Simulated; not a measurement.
# Ba2Cr2S4, PBE: a self-consistent calculation at fixed positions

Program: an electronic-structure code (development build), plane waves with its own PAW datasets. The cell is strained, with displaced atoms. It was generated, and needn't be a real material.

## Input

Lengths are in Å, energies in eV and positions fractional. Keys for the starting density, mixing and convergence are left out.

```yaml
crystal:
  lattice:
    - [4.303278, -0.012106, 0.032795]
    - [-0.013623, 5.032841, 0.117498]
    - [0.072683, 0.231421, 9.380549]
  atoms:
    - { symbol: Ba, position: [0.242501, 0.756314, 0.325438] }
    - { symbol: Ba, position: [0.746323, 0.280869, 0.675908] }
    - { symbol: Cr, position: [0.731995, 0.250724, 0.091538] }
    - { symbol: Cr, position: [0.273372, 0.760643, 0.88974] }
    - { symbol: S, position: [0.729314, 0.710859, 0.062565] }
    - { symbol: S, position: [0.244023, 0.25733, 0.948236] }
    - { symbol: S, position: [0.736568, 0.25426, 0.359562] }
    - { symbol: S, position: [0.254368, 0.775462, 0.646069] }
kpoints:
  mp_grid: { grid: [4, 4, 2], shift: [0.0, 0.5, 0.0] }
magnetization:
  spin_polarized: false
scf:
  occupations: { method: fermi_dirac }
  lower_state_search: "off"
hamiltonian:
  pseudopotentials: { kind: paw }
  xc: pbe
basis:
  ecutwfc: 420
```

## Result

- Free energy: -22269.5481 eV per cell, -2783.6935 eV per atom (its zero depends on the PAW datasets)
- Energy extrapolated to zero smearing: -22269.2930 eV per cell
- Valence electrons: 72
- k-points at the start of the run: 16
- Spin: not polarised

Electrons near each atom are the smooth valence density's integral over a sphere (radii in Å: Ba 1.40, Cr 1.40, S 1.32). The spheres may overlap, only waves up to 11 Å⁻¹ are summed, and the values aren't ionic charges.

| Atom | Electrons |
|---|---|
| Ba 1 | 7.35 |
| Ba 2 | 7.36 |
| Cr 3 | 13.11 |
| Cr 4 | 13.09 |
| S 5 | 5.33 |
| S 6 | 5.32 |
| S 7 | 5.30 |
| S 8 | 5.37 |

Long-wave Fourier components of the smooth valence density, as its integral over the cell times exp(-iG·r), in electrons:

| h k l | d, Å | Re | Im |
|---|---|---|---|
| 0 0 1 | 9.372 | 16.9 | 1.06 |
| 0 1 0 | 5.028 | -0.95 | -0.12 |
| 0 0 2 | 4.686 | 4.17 | 0.55 |
| 0 1 1 | 4.522 | -7.54 | -0.67 |
| 0 1 -1 | 4.345 | 6.51 | -1.22 |
| 1 0 0 | 4.303 | -3.65 | 0.04 |
| 1 0 1 | 3.934 | 9.88 | 0.34 |
| 1 0 -1 | 3.888 | -14.5 | 0.88 |
| 0 1 2 | 3.513 | -15.8 | -1.47 |
| 0 1 -2 | 3.349 | 14.9 | -4.20 |
| 1 -1 0 | 3.279 | -27.6 | -2.43 |
| 1 1 0 | 3.260 | 27.5 | -3.18 |
| 1 0 2 | 3.194 | 21.6 | 2.05 |
| 1 0 -2 | 3.145 | -23.1 | 2.08 |

This state isn't known to be the ground state.
